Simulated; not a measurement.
# Ga4Br4Te4, a composed functional: a self-consistent calculation at fixed positions

Program: an electronic-structure code (development build), plane waves with its own PAW datasets. The cell is a known structure type with other elements put in, then strained and with its atoms displaced. It was generated, and needn't be a real material.

## Input

Lengths are in Å, energies in eV and positions fractional. Keys for the starting density, mixing and convergence are left out.

```yaml
crystal:
  lattice:
    - [6.008726, 0.003433, -0.118922]
    - [0.008486, 14.53199, 0.209757]
    - [-0.082953, 0.059189, 4.193341]
  atoms:
    - { symbol: Ga, position: [0.0215, 0.315674, 0.015568] }
    - { symbol: Ga, position: [0.988506, 0.685447, 0.979991] }
    - { symbol: Ga, position: [0.530324, 0.189138, 0.490789] }
    - { symbol: Ga, position: [0.482107, 0.815981, 0.519082] }
    - { symbol: Br, position: [0.273509, 0.427761, 0.997196] }
    - { symbol: Br, position: [0.741374, 0.568708, 0.98181] }
    - { symbol: Br, position: [0.76084, 0.073728, 0.492728] }
    - { symbol: Br, position: [0.237751, 0.927748, 0.499102] }
    - { symbol: Te, position: [0.240148, 0.154174, 0.9843] }
    - { symbol: Te, position: [0.752581, 0.849349, 0.002937] }
    - { symbol: Te, position: [0.739519, 0.346411, 0.503316] }
    - { symbol: Te, position: [0.258942, 0.655641, 0.526983] }
kpoints:
  mp_grid: { grid: [3, 2, 4], shift: [0.0, 0.0, 0.0] }
magnetization:
  spin_polarized: false
scf:
  occupations: { method: fermi_dirac }
  lower_state_search: "off"
hamiltonian:
  pseudopotentials: { kind: paw }
  xc: { exchange: { pbe: 0.64, slater: 0.36 }, correlation: pbe }
basis:
  ecutwfc: 420
```

## Result

- Free energy: -53539.7867 eV per cell, -4461.6489 eV per atom (its zero depends on the PAW datasets)
- Energy extrapolated to zero smearing: -53539.7866 eV per cell
- Valence electrons: 144
- k-points at the start of the run: 14
- Spin: not polarised

Electrons near each atom are the smooth valence density's integral over a sphere (radii in Å: Ga 1.40, Br 1.40, Te 1.40). The spheres may overlap, only waves up to 11 Å⁻¹ are summed, and the values aren't ionic charges.

| Atom | Electrons |
|---|---|
| Ga 1 | 12.10 |
| Ga 2 | 12.08 |
| Ga 3 | 12.18 |
| Ga 4 | 12.19 |
| Br 5 | 6.14 |
| Br 6 | 6.12 |
| Br 7 | 6.18 |
| Br 8 | 6.17 |
| Te 9 | 14.05 |
| Te 10 | 14.08 |
| Te 11 | 14.11 |
| Te 12 | 14.11 |

Long-wave Fourier components of the smooth valence density, as its integral over the cell times exp(-iG·r), in electrons:

| h k l | d, Å | Re | Im |
|---|---|---|---|
| 0 1 0 | 14.528 | 0.01 | -0.41 |
| 0 2 0 | 7.264 | -38.1 | 1.09 |
| 1 0 0 | 6.005 | -0.78 | 0.22 |
| 1 1 0 | 5.554 | -13.2 | 0.52 |
| 1 -1 0 | 5.546 | -15.8 | 0.61 |
| 0 3 0 | 4.843 | 0.03 | 1.00 |
| 1 2 0 | 4.633 | -27.1 | -0.77 |
| 1 -2 0 | 4.624 | 27.6 | 2.22 |
| 0 0 1 | 4.190 | 0.04 | 4.48 |
| 0 1 1 | 4.056 | -9.53 | -1.18 |
| 0 1 -1 | 3.995 | -0.74 | 1.29 |
| 1 3 0 | 3.773 | 34.0 | -2.27 |
| 1 -3 0 | 3.766 | 36.4 | -0.83 |
| 0 2 1 | 3.675 | 4.18 | -1.64 |

This state isn't known to be the ground state.
